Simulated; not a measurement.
# SiCu2, PBE: a self-consistent calculation at fixed positions

Program: an electronic-structure code (development build), plane waves with its own PAW datasets. The cell is a known structure type with other elements put in, at an estimated volume. It was generated, and needn't be a real material.

## Input

Lengths are in Å, energies in eV and positions fractional. Keys for the starting density, mixing and convergence are left out.

```yaml
crystal:
  lattice:
    - [0.0, 3.041786, 3.041786]
    - [3.041786, 0.0, 3.041786]
    - [3.041786, 3.041786, 0.0]
  atoms:
    - { symbol: Si, position: [0.0, 0.0, 0.0] }
    - { symbol: Cu, position: [0.25, 0.25, 0.25] }
    - { symbol: Cu, position: [0.75, 0.75, 0.75] }
kpoints:
  mp_grid: { grid: [5, 5, 5], shift: [0.0, 0.0, 0.0] }
magnetization:
  spin_polarized: false
scf:
  occupations: { method: fermi_dirac }
  lower_state_search: "off"
hamiltonian:
  pseudopotentials: { kind: paw }
  xc: pbe
basis:
  ecutwfc: 420
```

## Result

- Free energy: -13885.1250 eV per cell, -4628.3750 eV per atom (its zero depends on the PAW datasets)
- Energy extrapolated to zero smearing: -13885.1041 eV per cell
- Valence electrons: 42
- k-points at the start of the run: 10
- Spin: not polarised

Electrons near each atom are the smooth valence density's integral over a sphere (radii in Å: Si 1.40, Cu 1.40). The spheres may overlap, only waves up to 11 Å⁻¹ are summed, and the values aren't ionic charges.

| Atom | Electrons |
|---|---|
| Si 1 | 3.18 |
| Cu 2 | 18.23 |
| Cu 3 | 18.23 |

Long-wave Fourier components of the smooth valence density, as the integral over the cell of the density times exp(-iG·r), in electrons:

| h k l | d, Å | Re | Im |
|---|---|---|---|
| 0 1 0 | 3.512 | 1.47 | 0.00 |
| 1 0 0 | 3.512 | 1.47 | 0.00 |
| 0 0 1 | 3.512 | 1.47 | 0.00 |
| 1 1 1 | 3.512 | 1.47 | 0.00 |
| 1 1 0 | 3.042 | -28.1 | 0.00 |
| 0 1 1 | 3.042 | -28.1 | 0.00 |
| 1 0 1 | 3.042 | -28.1 | 0.00 |
| 1 -1 0 | 2.151 | 24.1 | 0.00 |
| 0 1 -1 | 2.151 | 24.1 | 0.00 |
| 1 0 -1 | 2.151 | 24.1 | 0.00 |
| 1 2 1 | 2.151 | 24.1 | 0.00 |
| 2 1 1 | 2.151 | 24.1 | 0.00 |
| 1 1 2 | 2.151 | 24.1 | 0.00 |
| 1 -1 1 | 1.834 | -0.14 | 0.00 |

This state isn't known to be the ground state.
